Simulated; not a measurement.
# Rb2Sb2Na2, r2SCAN: a self-consistent calculation at fixed positions

Program: an electronic-structure code (development build), plane waves with its own PAW datasets. The cell is a known structure type with other elements put in, then strained and with its atoms displaced. It was generated, and needn't be a real material.

## Input

Lengths are in Å, energies in eV and positions fractional. Keys for the starting density, mixing and convergence are left out.

```yaml
crystal:
  lattice:
    - [5.330729, -0.003969, 0.003695]
    - [-2.668801, 4.624705, -0.005257]
    - [0.006799, -0.007245, 9.804401]
  atoms:
    - { symbol: Rb, position: [0.029334, 0.025855, 0.994226] }
    - { symbol: Rb, position: [0.970005, 0.960213, 0.530284] }
    - { symbol: Sb, position: [0.667218, 0.350551, 0.244513] }
    - { symbol: Sb, position: [0.304523, 0.662321, 0.772505] }
    - { symbol: Na, position: [0.308319, 0.669556, 0.204521] }
    - { symbol: Na, position: [0.654826, 0.375125, 0.779478] }
kpoints:
  mp_grid: { grid: [4, 4, 2], shift: [0.0, 0.0, 0.0] }
magnetization:
  spin_polarized: false
scf:
  occupations: { method: methfessel_paxton, width: 0.043 }
  lower_state_search: "off"
hamiltonian:
  pseudopotentials: { kind: paw }
  xc: r2scan
basis:
  ecutwfc: 500
```

## Result

- Free energy: -22533.2098 eV per cell, -3755.5350 eV per atom (its zero depends on the PAW datasets)
- Energy extrapolated to zero smearing: -22533.2098 eV per cell
- Valence electrons: 66
- k-points at the start of the run: 20
- Spin: not polarised

Electrons near each atom are the smooth valence density's integral over a sphere (radii in Å: Rb 1.40, Sb 1.40, Na 1.40). The spheres may overlap, only waves up to 11 Å⁻¹ are summed, and the values aren't ionic charges.

| Atom | Electrons |
|---|---|
| Rb 1 | 7.47 |
| Rb 2 | 7.45 |
| Sb 3 | 13.02 |
| Sb 4 | 13.09 |
| Na 5 | 8.26 |
| Na 6 | 8.29 |

Long-wave Fourier components of the smooth valence density, as its integral over the cell times exp(-iG·r), in electrons:

| h k l | d, Å | Re | Im |
|---|---|---|---|
| 0 0 1 | 9.804 | 6.66 | 1.93 |
| 0 0 2 | 4.902 | -25.2 | -0.71 |
| 0 1 0 | 4.623 | -10.2 | 2.38 |
| 1 -1 0 | 4.621 | -6.19 | -3.73 |
| 1 0 0 | 4.615 | -4.70 | -1.69 |
| 0 1 -1 | 4.184 | 4.57 | -0.76 |
| 1 -1 1 | 4.183 | -8.88 | 3.45 |
| 0 1 1 | 4.179 | -10.2 | -0.11 |
| 1 -1 -1 | 4.177 | 3.59 | -0.76 |
| 1 0 1 | 4.176 | 5.23 | -2.53 |
| 1 0 -1 | 4.175 | -9.52 | -5.61 |
| 1 -1 2 | 3.366 | 26.4 | 2.20 |
| 0 1 -2 | 3.366 | 24.3 | 2.00 |
| 1 0 2 | 3.361 | 20.6 | -1.56 |

This state isn't known to be the ground state.
